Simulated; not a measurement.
# Al2Li2Si2, PBE: a self-consistent calculation at fixed positions

Program: an electronic-structure code (development build), plane waves with its own PAW datasets. The cell is a slab in vacuum. It was generated, and needn't be a real material.

## Input

Lengths are in Å, energies in eV and positions fractional. Keys for the starting density, mixing and convergence are left out.

```yaml
crystal:
  lattice:
    - [4.15965, 0.0, 0.0]
    - [-2.083824, -3.65369, 0.0]
    - [0.0, 0.0, 18.705191]
  atoms:
    - { symbol: Al, position: [0.309032, 0.693562, 0.163634] }
    - { symbol: Al, position: [0.524868, 0.406881, 0.32893] }
    - { symbol: Li, position: [0.599, 0.395544, 0.071489] }
    - { symbol: Li, position: [0.052476, 0.005016, 0.240804] }
    - { symbol: Si, position: [0.343442, 0.85614, 0.009503] }
    - { symbol: Si, position: [0.583554, 0.362161, 0.192529] }
kpoints:
  mp_grid: { grid: [5, 5, 1], shift: [0.5, 0.0, 0.0] }
magnetization:
  spin_polarized: false
scf:
  occupations: { method: gaussian, width: 0.1543 }
  lower_state_search: "off"
hamiltonian:
  pseudopotentials: { kind: paw }
  xc: pbe
basis:
  ecutwfc: 420
```

## Result

- Free energy: -2751.5467 eV per cell, -458.5911 eV per atom (its zero depends on the PAW datasets)
- Energy extrapolated to zero smearing: -2751.5259 eV per cell
- Valence electrons: 20
- k-points at the start of the run: 13
- Spin: not polarised

Electrons near each atom are the smooth valence density's integral over a sphere (radii in Å: Al 1.40, Li 1.40, Si 1.40). The spheres may overlap, only waves up to 11 Å⁻¹ are summed, and the values aren't ionic charges.

| Atom | Electrons |
|---|---|
| Al 1 | 2.18 |
| Al 2 | 1.71 |
| Li 3 | 3.00 |
| Li 4 | 3.12 |
| Si 5 | 2.72 |
| Si 6 | 3.62 |

Long-wave Fourier components of the smooth valence density, as its integral over the cell times exp(-iG·r), in electrons:

| h k l | d, Å | Re | Im |
|---|---|---|---|
| 0 0 1 | 18.705 | 8.17 | -13.0 |
| 0 0 2 | 9.353 | -2.74 | -5.38 |
| 0 0 3 | 6.235 | 0.28 | 0.95 |
| 0 0 4 | 4.676 | 2.85 | 0.03 |
| 0 0 5 | 3.741 | 2.42 | -2.15 |
| 0 1 0 | 3.654 | -0.81 | -1.09 |
| 1 -1 0 | 3.617 | 1.37 | -4.43 |
| 1 0 0 | 3.613 | -3.29 | -0.72 |
| 0 1 1 | 3.586 | -2.07 | 0.72 |
| 0 1 -1 | 3.586 | 0.78 | -0.34 |
| 1 -1 1 | 3.551 | -4.39 | -4.33 |
| 1 -1 -1 | 3.551 | 1.73 | 0.47 |
| 1 0 1 | 3.548 | -2.68 | 0.87 |
| 1 0 -1 | 3.548 | -2.40 | -1.62 |

This state isn't known to be the ground state.
